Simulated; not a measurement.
# Os4S8, PBE: a self-consistent calculation at fixed positions

Program: an electronic-structure code (development build), plane waves with its own PAW datasets. The cell is a crystal's, with a point defect. It was generated, and needn't be a real material.

## Input

Lengths are in Å, energies in eV and positions fractional. Keys for the starting density, mixing and convergence are left out.

```yaml
crystal:
  lattice:
    - [5.595651, -0.119651, 0.010214]
    - [-0.119651, 5.753263, -0.001793]
    - [0.010214, -0.001793, 5.373143]
  atoms:
    - { symbol: Os, position: [0.993537, 0.002589, 0.022503] }
    - { symbol: S, position: [0.450546, 0.965064, 0.518747] }
    - { symbol: Os, position: [0.494162, 0.521103, 0.016694] }
    - { symbol: Os, position: [0.014448, 0.473588, 0.501445] }
    - { symbol: S, position: [0.374556, 0.363867, 0.379221] }
    - { symbol: S, position: [0.144883, 0.650883, 0.877782] }
    - { symbol: S, position: [0.873846, 0.11805, 0.595468] }
    - { symbol: S, position: [0.637734, 0.889364, 0.112622] }
    - { symbol: S, position: [0.628569, 0.611723, 0.620234] }
    - { symbol: S, position: [0.901206, 0.354389, 0.13908] }
    - { symbol: S, position: [0.116616, 0.896221, 0.376055] }
    - { symbol: Os, position: [0.392689, 0.127202, 0.835417] }
kpoints:
  mp_grid: { grid: [3, 3, 4], shift: [0.5, 0.5, 0.5] }
magnetization:
  spin_polarized: false
scf:
  occupations: { method: fermi_dirac }
  lower_state_search: "off"
hamiltonian:
  pseudopotentials: { kind: paw }
  xc: pbe
basis:
  ecutwfc: 420
```

## Result

- Free energy: -52748.1679 eV per cell, -4395.6807 eV per atom (its zero depends on the PAW datasets)
- Energy extrapolated to zero smearing: -52748.0746 eV per cell
- Valence electrons: 112
- k-points at the start of the run: 18
- Spin: not polarised

Electrons near each atom are the smooth valence density's integral over a sphere (radii in Å: Os 1.40, S 1.32). The spheres may overlap, only waves up to 11 Å⁻¹ are summed, and the values aren't ionic charges.

| Atom | Electrons |
|---|---|
| Os 1 | 15.72 |
| S 2 | 6.32 |
| Os 3 | 15.39 |
| Os 4 | 15.48 |
| S 5 | 5.78 |
| S 6 | 5.71 |
| S 7 | 5.67 |
| S 8 | 5.85 |
| S 9 | 5.58 |
| S 10 | 5.88 |
| S 11 | 6.00 |
| Os 12 | 15.38 |

Long-wave Fourier components of the smooth valence density, as the integral over the cell of the density times exp(-iG·r), in electrons:

| h k l | d, Å | Re | Im |
|---|---|---|---|
| 0 1 0 | 5.749 | -0.73 | -7.08 |
| 1 0 0 | 5.592 | 2.31 | -8.08 |
| 0 0 1 | 5.373 | 11.4 | 4.84 |
| 1 -1 0 | 4.096 | 7.84 | -2.14 |
| 1 1 0 | 3.927 | 1.43 | -1.75 |
| 0 1 -1 | 3.927 | 6.71 | -3.28 |
| 0 1 1 | 3.925 | 14.1 | 5.42 |
| 1 0 1 | 3.882 | -6.09 | -8.44 |
| 1 0 -1 | 3.867 | -15.9 | 7.36 |
| 1 -1 1 | 3.262 | 30.4 | -6.23 |
| 1 -1 -1 | 3.252 | 14.9 | 1.48 |
| 1 1 1 | 3.174 | 19.3 | -6.01 |
| 1 1 -1 | 3.167 | 21.2 | 11.2 |
| 0 2 0 | 2.875 | 27.3 | -5.06 |

This state isn't known to be the ground state.
